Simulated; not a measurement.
# PdTl3, a composed functional: a self-consistent calculation at fixed positions

Program: an electronic-structure code (development build), plane waves with its own PAW datasets. The cell is a known structure type with other elements put in, at an estimated volume. It was generated, and needn't be a real material.

## Input

Lengths are in Å, energies in eV and positions fractional. Keys for the starting density, mixing and convergence are left out.

```yaml
crystal:
  lattice:
    - [4.602645, 0.0, 0.0]
    - [0.0, 4.602645, 0.0]
    - [0.0, 0.0, 4.602645]
  atoms:
    - { symbol: Pd, position: [0.0, 0.0, 0.0] }
    - { symbol: Tl, position: [0.0, 0.5, 0.5] }
    - { symbol: Tl, position: [0.5, 0.0, 0.5] }
    - { symbol: Tl, position: [0.5, 0.5, 0.0] }
kpoints:
  mp_grid: { grid: [4, 4, 4], shift: [0.5, 0.5, 0.5] }
magnetization:
  spin_polarized: false
scf:
  occupations: { method: fermi_dirac }
  lower_state_search: "off"
hamiltonian:
  pseudopotentials: { kind: paw }
  xc: { exchange: r2scan, correlation: pbesol }
basis:
  ecutwfc: 500
```

## Result

- Free energy: -41412.6871 eV per cell, -10353.1718 eV per atom (its zero depends on the PAW datasets)
- Energy extrapolated to zero smearing: -41412.6513 eV per cell
- Valence electrons: 57
- k-points at the start of the run: 4
- Spin: not polarised

Electrons near each atom are the smooth valence density's integral over a sphere (radii in Å: Pd 1.40, Tl 1.40). The spheres may overlap, only waves up to 11 Å⁻¹ are summed, and the values aren't ionic charges.

| Atom | Electrons |
|---|---|
| Pd 1 | 17.13 |
| Tl 2 | 11.27 |
| Tl 3 | 11.27 |
| Tl 4 | 11.27 |

Long-wave Fourier components of the smooth valence density, as its integral over the cell times exp(-iG·r), in electrons:

| h k l | d, Å | Re | Im |
|---|---|---|---|
| 0 0 1 | 4.603 | 5.25 | 0.00 |
| 0 1 0 | 4.603 | 5.25 | 0.00 |
| 1 0 0 | 4.603 | 5.25 | 0.00 |
| 0 1 1 | 3.255 | 4.94 | 0.00 |
| 0 1 -1 | 3.255 | 4.94 | 0.00 |
| 1 0 1 | 3.255 | 4.94 | 0.00 |
| 1 0 -1 | 3.255 | 4.94 | 0.00 |
| 1 1 0 | 3.255 | 4.94 | 0.00 |
| 1 -1 0 | 3.255 | 4.94 | 0.00 |
| 1 1 1 | 2.657 | 28.5 | 0.00 |
| 1 1 -1 | 2.657 | 28.5 | 0.00 |
| 1 -1 1 | 2.657 | 28.5 | 0.00 |
| 1 -1 -1 | 2.657 | 28.5 | 0.00 |
| 0 0 2 | 2.301 | 23.7 | 0.00 |

This state isn't known to be the ground state.
